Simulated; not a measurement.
# SiHg, r2SCAN: a self-consistent calculation at fixed positions

Program: an electronic-structure code (development build), plane waves with its own PAW datasets. The system is an isolated atom, molecule or cluster in a periodic box.

## Input

Lengths are in Å, energies in eV and positions fractional. Keys for the starting density, mixing and convergence are left out.

```yaml
crystal:
  lattice:
    - [9.037077, 0.0, 0.0]
    - [0.0, 9.669772, 0.0]
    - [0.0, 0.0, 10.805294]
  atoms:
    - { symbol: Si, position: [0.485474151, 0.446190711, 0.584053124], spin: 4.0 }
    - { symbol: Hg, position: [0.514525849, 0.553809289, 0.415946876] }
kpoints:
  mp_grid: { grid: [1, 1, 1], shift: [0.0, 0.0, 0.0] }
magnetization:
  spin_polarized: true
scf:
  occupations: { method: gaussian, width: 0.0176 }
hamiltonian:
  pseudopotentials: { kind: paw }
  xc: r2scan
basis:
  ecutwfc: 500
```

## Result

- Free energy: -14461.8774 eV per cell, -7230.9387 eV per atom (its zero depends on the PAW datasets)
- Energy extrapolated to zero smearing: -14461.8774 eV per cell
- Valence electrons: 24
- k-points at the start of the run: 1
- Spin: collinear
- Total spin moment of the cell: about 2.0 μB

Electrons near each atom are the smooth valence density's integral over a sphere (radii in Å: Si 1.40, Hg 1.40). The spheres may overlap, only waves up to 11 Å⁻¹ are summed, and the values aren't ionic charges. The spin moments are the program's own, from other spheres that don't overlap.

| Atom | Electrons | Spin moment, μB |
|---|---|---|
| Si 1 | 3.30 | 0.34 |
| Hg 2 | 18.72 | 0.05 |

Long-wave Fourier components of the smooth valence density, as its integral over the cell times exp(-iG·r), in electrons:

| h k l | d, Å | Re | Im |
|---|---|---|---|
| 0 0 1 | 10.805 | -19.7 | -7.70 |
| 0 1 0 | 9.670 | -21.2 | 5.04 |
| 1 0 0 | 9.037 | -22.1 | 1.38 |
| 0 1 1 | 7.206 | 21.0 | 2.81 |
| 0 1 -1 | 7.206 | 14.0 | -11.3 |
| 1 0 1 | 6.932 | 19.2 | 6.26 |
| 1 0 -1 | 6.932 | 17.3 | -8.59 |
| 1 1 0 | 6.603 | 19.0 | -6.13 |
| 1 -1 0 | 6.603 | 20.3 | 3.60 |
| 1 1 1 | 5.634 | -19.8 | -1.42 |
| 1 1 -1 | 5.634 | -11.6 | 11.8 |
| 1 -1 1 | 5.634 | -14.3 | -10.1 |
| 1 -1 -1 | 5.634 | -19.1 | 3.99 |
| 0 0 2 | 5.403 | 9.83 | 12.4 |

This state isn't known to be the ground state.
